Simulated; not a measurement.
# RbKSe2F6AgSn, PBE: a self-consistent calculation at fixed positions

Program: an electronic-structure code (development build), plane waves with its own PAW datasets. The cell is a stack of two films. It was generated, and needn't be a real material.

## Input

Lengths are in Å, energies in eV and positions fractional. Keys for the starting density, mixing and convergence are left out.

```yaml
crystal:
  lattice:
    - [4.827017, 0.005216, 0.068071]
    - [-2.357527, -4.129083, 0.015203]
    - [0.187446, -0.153629, 13.279366]
  atoms:
    - { symbol: Rb, position: [0.569319, 0.78053, 0.175866] }
    - { symbol: K, position: [0.236862, 0.111484, 0.423725] }
    - { symbol: Se, position: [0.903538, 0.446383, 0.286034] }
    - { symbol: Se, position: [0.238386, 0.116254, 0.070743] }
    - { symbol: F, position: [0.373831, 0.568917, 0.786227] }
    - { symbol: F, position: [0.940034, 0.190882, 0.580824] }
    - { symbol: F, position: [0.963982, 0.88228, 0.782225] }
    - { symbol: F, position: [0.350845, 0.855794, 0.588705] }
    - { symbol: F, position: [0.645715, 0.169395, 0.792892] }
    - { symbol: F, position: [0.66509, 0.573823, 0.583162] }
    - { symbol: Ag, position: [0.344909, 0.217712, 0.911543] }
    - { symbol: Sn, position: [0.659387, 0.881866, 0.683344] }
kpoints:
  mp_grid: { grid: [4, 4, 2], shift: [0.0, 0.5, 0.5] }
magnetization:
  spin_polarized: false
scf:
  occupations: { method: fermi_dirac }
  lower_state_search: "off"
hamiltonian:
  pseudopotentials: { kind: paw }
  xc: pbe
basis:
  ecutwfc: 420
```

## Result

- Free energy: -34207.8345 eV per cell, -2850.6529 eV per atom (its zero depends on the PAW datasets)
- Energy extrapolated to zero smearing: -34207.6432 eV per cell
- Valence electrons: 125
- k-points at the start of the run: 16
- Spin: not polarised

Electrons near each atom are the smooth valence density's integral over a sphere (radii in Å: Rb 1.40, K 1.40, Se 1.40, F 0.96, Ag 1.40, Sn 1.40). The spheres may overlap, only waves up to 11 Å⁻¹ are summed, and the values aren't ionic charges.

| Atom | Electrons |
|---|---|
| Rb 1 | 7.56 |
| K 2 | 7.82 |
| Se 3 | 14.81 |
| Se 4 | 15.12 |
| F 5 | 6.72 |
| F 6 | 6.71 |
| F 7 | 6.69 |
| F 8 | 6.71 |
| F 9 | 6.70 |
| F 10 | 6.67 |
| Ag 11 | 18.06 |
| Sn 12 | 12.93 |

Long-wave Fourier components of the smooth valence density, as its integral over the cell times exp(-iG·r), in electrons:

| h k l | d, Å | Re | Im |
|---|---|---|---|
| 0 0 1 | 13.273 | 3.81 | 19.3 |
| 0 0 2 | 6.636 | -12.5 | -6.74 |
| 0 0 3 | 4.424 | 0.86 | 8.90 |
| 1 0 0 | 4.187 | -10.0 | -8.95 |
| 1 -1 0 | 4.144 | 15.2 | -7.79 |
| 0 1 0 | 4.126 | 16.1 | -16.0 |
| 1 0 1 | 4.035 | -12.3 | -40.0 |
| 1 -1 1 | 3.969 | 5.95 | -3.14 |
| 0 1 1 | 3.966 | 1.44 | -2.31 |
| 1 0 -1 | 3.953 | -5.99 | -3.87 |
| 1 -1 -1 | 3.942 | 26.8 | -27.8 |
| 0 1 -1 | 3.914 | 12.7 | -31.6 |
| 1 0 2 | 3.600 | 6.82 | -24.5 |
| 0 1 2 | 3.541 | 34.0 | -28.8 |

This state isn't known to be the ground state.
